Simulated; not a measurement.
# Co5, PBEsol: a self-consistent calculation at fixed positions

Program: an electronic-structure code (development build), plane waves with its own PAW datasets. The cell is a crystal's, with a point defect. It was generated, and needn't be a real material.

## Input

Lengths are in Å, energies in eV and positions fractional. Keys for the starting density, mixing and convergence are left out.

```yaml
crystal:
  lattice:
    - [2.563426, 4.208201, 0.105139]
    - [-2.479441, 4.159712, -0.087495]
    - [0.154196, 0.008154, 3.97379]
  atoms:
    - { symbol: Co, position: [0.479019, 0.523865, 0.528728] }
    - { symbol: Co, position: [0.497425, 4.9e-05, 0.499745] }
    - { symbol: Co, position: [0.010906, 0.48078, 0.472551] }
    - { symbol: Co, position: [0.345826, 0.310906, 0.014382] }
    - { symbol: Co, position: [0.661842, 0.675956, 0.995895] }
kpoints:
  mp_grid: { grid: [4, 4, 5], shift: [0.5, 0.5, 0.0] }
magnetization:
  spin_polarized: false
scf:
  occupations: { method: fermi_dirac, width: 0.0249 }
  lower_state_search: "off"
hamiltonian:
  pseudopotentials: { kind: paw }
  xc: pbesol
basis:
  ecutwfc: 420
```

## Result

- Free energy: -25458.0505 eV per cell, -5091.6101 eV per atom (its zero depends on the PAW datasets)
- Energy extrapolated to zero smearing: -25458.0254 eV per cell
- Valence electrons: 85
- k-points at the start of the run: 40
- Spin: not polarised

Electrons near each atom are the smooth valence density's integral over a sphere (radii in Å: Co 1.39). The spheres may overlap, only waves up to 11 Å⁻¹ are summed, and the values aren't ionic charges.

| Atom | Electrons |
|---|---|
| Co 1 | 16.73 |
| Co 2 | 16.76 |
| Co 3 | 16.66 |
| Co 4 | 16.62 |
| Co 5 | 16.57 |

Long-wave Fourier components of the smooth valence density, as its integral over the cell times exp(-iG·r), in electrons:

| h k l | d, Å | Re | Im |
|---|---|---|---|
| 1 0 0 | 4.349 | -30.2 | -2.76 |
| 0 1 0 | 4.275 | -25.9 | -0.08 |
| 1 1 0 | 4.183 | -29.7 | -1.50 |
| 0 0 1 | 3.965 | -13.7 | -0.83 |
| 1 0 1 | 3.035 | -2.27 | -0.86 |
| 0 1 -1 | 3.004 | 3.61 | -0.90 |
| 1 1 1 | 2.882 | 0.26 | 5.56 |
| 1 1 -1 | 2.873 | -2.00 | -4.01 |
| 1 0 -1 | 2.836 | -0.10 | 6.73 |
| 0 1 1 | 2.819 | -0.26 | -0.53 |
| 1 -1 0 | 2.515 | 10.8 | 3.63 |
| 2 1 0 | 2.459 | 11.3 | -0.79 |
| 1 2 0 | 2.419 | 10.9 | 4.83 |
| 1 -1 1 | 2.202 | 30.3 | -2.96 |

This state isn't known to be the ground state.
